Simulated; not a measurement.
# Cl4F4H4Hg4, r2SCAN: a self-consistent calculation at fixed positions

Program: an electronic-structure code (development build), plane waves with its own PAW datasets. The cell is a known structure type with other elements put in, then strained and with its atoms displaced. It was generated, and needn't be a real material.

## Input

Lengths are in Å, energies in eV and positions fractional. Keys for the starting density, mixing and convergence are left out.

```yaml
crystal:
  lattice:
    - [5.551428, -0.037311, 0.119769]
    - [-0.044505, 6.536333, -0.041064]
    - [0.165476, -0.047563, 7.677282]
  atoms:
    - { symbol: Cl, position: [0.54472, 0.072919, 0.121315] }
    - { symbol: Cl, position: [0.955823, 0.901021, 0.61132] }
    - { symbol: Cl, position: [0.052436, 0.391125, 0.867934] }
    - { symbol: Cl, position: [0.47376, 0.608018, 0.376194] }
    - { symbol: F, position: [0.412112, 0.118783, 0.613936] }
    - { symbol: F, position: [0.101431, 0.885486, 0.121989] }
    - { symbol: F, position: [0.923514, 0.39181, 0.373061] }
    - { symbol: F, position: [0.582661, 0.610442, 0.875161] }
    - { symbol: H, position: [0.333395, 0.009724, 0.140026] }
    - { symbol: H, position: [0.141027, 0.982459, 0.636887] }
    - { symbol: H, position: [0.858714, 0.492918, 0.865958] }
    - { symbol: H, position: [0.63794, 0.501063, 0.364465] }
    - { symbol: Hg, position: [0.251347, 0.514221, 0.60803] }
    - { symbol: Hg, position: [0.237493, 0.489901, 0.118464] }
    - { symbol: Hg, position: [0.744732, 0.988283, 0.389566] }
    - { symbol: Hg, position: [0.758068, 0.013756, 0.877053] }
kpoints:
  mp_grid: { grid: [3, 3, 3], shift: [0.0, 0.0, 0.5] }
magnetization:
  spin_polarized: false
scf:
  occupations: { method: gaussian, width: 0.0117 }
  lower_state_search: "off"
hamiltonian:
  pseudopotentials: { kind: paw }
  xc: r2scan
basis:
  ecutwfc: 500
```

## Result

- Free energy: -62937.7883 eV per cell, -3933.6118 eV per atom (its zero depends on the PAW datasets)
- Energy extrapolated to zero smearing: -62937.7881 eV per cell
- Valence electrons: 140
- k-points at the start of the run: 14
- Spin: not polarised

Electrons near each atom are the smooth valence density's integral over a sphere (radii in Å: Cl 1.28, F 0.96, H 0.66, Hg 1.40). The spheres may overlap, only waves up to 11 Å⁻¹ are summed, and the values aren't ionic charges.

| Atom | Electrons |
|---|---|
| Cl 1 | 6.66 |
| Cl 2 | 6.75 |
| Cl 3 | 6.58 |
| Cl 4 | 6.71 |
| F 5 | 6.65 |
| F 6 | 6.66 |
| F 7 | 6.65 |
| F 8 | 6.64 |
| H 9 | 0.83 |
| H 10 | 0.91 |
| H 11 | 0.76 |
| H 12 | 0.94 |
| Hg 13 | 18.69 |
| Hg 14 | 18.64 |
| Hg 15 | 18.71 |
| Hg 16 | 18.74 |

Long-wave Fourier components of the smooth valence density, as its integral over the cell times exp(-iG·r), in electrons:

| h k l | d, Å | Re | Im |
|---|---|---|---|
| 0 0 1 | 7.671 | -2.36 | -0.28 |
| 0 1 0 | 6.535 | 0.49 | 0.95 |
| 1 0 0 | 5.547 | 1.16 | -0.77 |
| 0 1 -1 | 5.005 | -1.27 | -1.36 |
| 0 1 1 | 4.946 | 1.23 | 0.69 |
| 1 0 1 | 4.590 | -0.15 | -1.24 |
| 1 0 -1 | 4.406 | 3.13 | -0.10 |
| 1 -1 0 | 4.257 | -1.24 | 55.1 |
| 1 1 0 | 4.202 | -1.17 | 52.2 |
| 0 0 2 | 3.836 | 8.54 | 0.21 |
| 1 -1 1 | 3.788 | -0.66 | 6.34 |
| 1 1 1 | 3.725 | 0.16 | -3.84 |
| 1 -1 -1 | 3.659 | 0.13 | -7.22 |
| 1 1 -1 | 3.647 | 2.44 | -0.40 |

This state isn't known to be the ground state.
